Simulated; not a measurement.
# Ir3B2Ce, r2SCAN +U: a self-consistent calculation at fixed positions

Program: an electronic-structure code (development build), plane waves with its own PAW datasets. The cell matches entry 1510964 of the Crystallography Open Database, at 1.015 times its volume per atom.

## Input

Lengths are in Å, energies in eV and positions fractional. Keys for the starting density, mixing and convergence are left out.

```yaml
crystal:
  lattice:
    - [5.54733034, 0.0, 0.0]
    - [-2.77366517, 4.80412877, 0.0]
    - [0.0, 0.0, 3.08118022]
  atoms:
    - { symbol: Ir, position: [0.5, 0.0, 0.5], spin: 1.0 }
    - { symbol: Ir, position: [0.5, 0.5, 0.5], spin: -1.0 }
    - { symbol: Ir, position: [0.0, 0.5, 0.5], spin: 1.0 }
    - { symbol: B, position: [0.3333, 0.6667, 0.0] }
    - { symbol: B, position: [0.6666, 0.3333, 0.0] }
    - { symbol: Ce, position: [0.0, 0.0, 0.0], spin: -1.0 }
kpoints:
  mp_grid: { grid: [4, 4, 6], shift: [0.0, 0.0, 0.5] }
magnetization:
  spin_polarized: true
scf:
  occupations: { method: fermi_dirac }
hamiltonian:
  pseudopotentials: { kind: paw }
  xc: r2scan
  hubbard:
    projectors: all-electron-ortho-atomic
    sites: [{ species: Ce, l: f, u_eff: 3.1 }]
basis:
  ecutwfc: 500
```

## Result

- Free energy: -42752.8865 eV per cell, -7125.4811 eV per atom (its zero depends on the PAW datasets)
- Energy extrapolated to zero smearing: -42752.8587 eV per cell
- Valence electrons: 69
- k-points at the start of the run: 48 (the crystal's symmetry wasn't imposed)
- Spin: collinear
- Total spin moment of the cell: about -1.0 μB

Electrons near each atom are the smooth valence density's integral over a sphere (radii in Å: Ir 1.40, B 1.15, Ce 1.40). The spheres may overlap, only waves up to 11 Å⁻¹ are summed, and the values aren't ionic charges. The spin moments are the program's own, from other spheres that don't overlap.

| Atom | Electrons | Spin moment, μB |
|---|---|---|
| Ir 1 | 16.34 | 0.01 |
| Ir 2 | 16.34 | 0.01 |
| Ir 3 | 16.34 | 0.01 |
| B 4 | 3.15 | 0.00 |
| B 5 | 3.15 | 0.00 |
| Ce 6 | 9.44 | -1.00 |

Eigenvalues of the Hubbard occupation matrices (spin up; spin down):

- Ce 6 4f: 0.01 0.01 0.01 0.01 0.02 0.02 0.02; 0.01 0.01 0.01 0.02 0.02 0.02 0.95

Long-wave Fourier components of the smooth valence density, as its integral over the cell times exp(-iG·r), in electrons:

| h k l | d, Å | Re | Im |
|---|---|---|---|
| 1 0 0 | 4.804 | -7.84 | 0.00 |
| 1 -1 0 | 4.804 | -7.84 | 0.00 |
| 0 1 0 | 4.804 | -7.84 | 0.00 |
| 0 0 1 | 3.081 | -23.1 | 0.00 |
| 2 -1 0 | 2.774 | -3.08 | 0.00 |
| 1 1 0 | 2.774 | -3.08 | 0.00 |
| 1 -2 0 | 2.774 | -3.08 | 0.00 |
| 1 0 1 | 2.594 | 10.8 | 0.00 |
| 1 0 -1 | 2.594 | 10.8 | 0.00 |
| 1 -1 1 | 2.594 | 10.8 | 0.00 |
| 1 -1 -1 | 2.594 | 10.8 | 0.00 |
| 0 1 1 | 2.594 | 10.8 | 0.00 |
| 0 1 -1 | 2.594 | 10.8 | 0.00 |
| 2 0 0 | 2.402 | 24.8 | 0.00 |

This state isn't known to be the ground state. An open f shell has many self-consistent states, and a run often ends in a higher one.
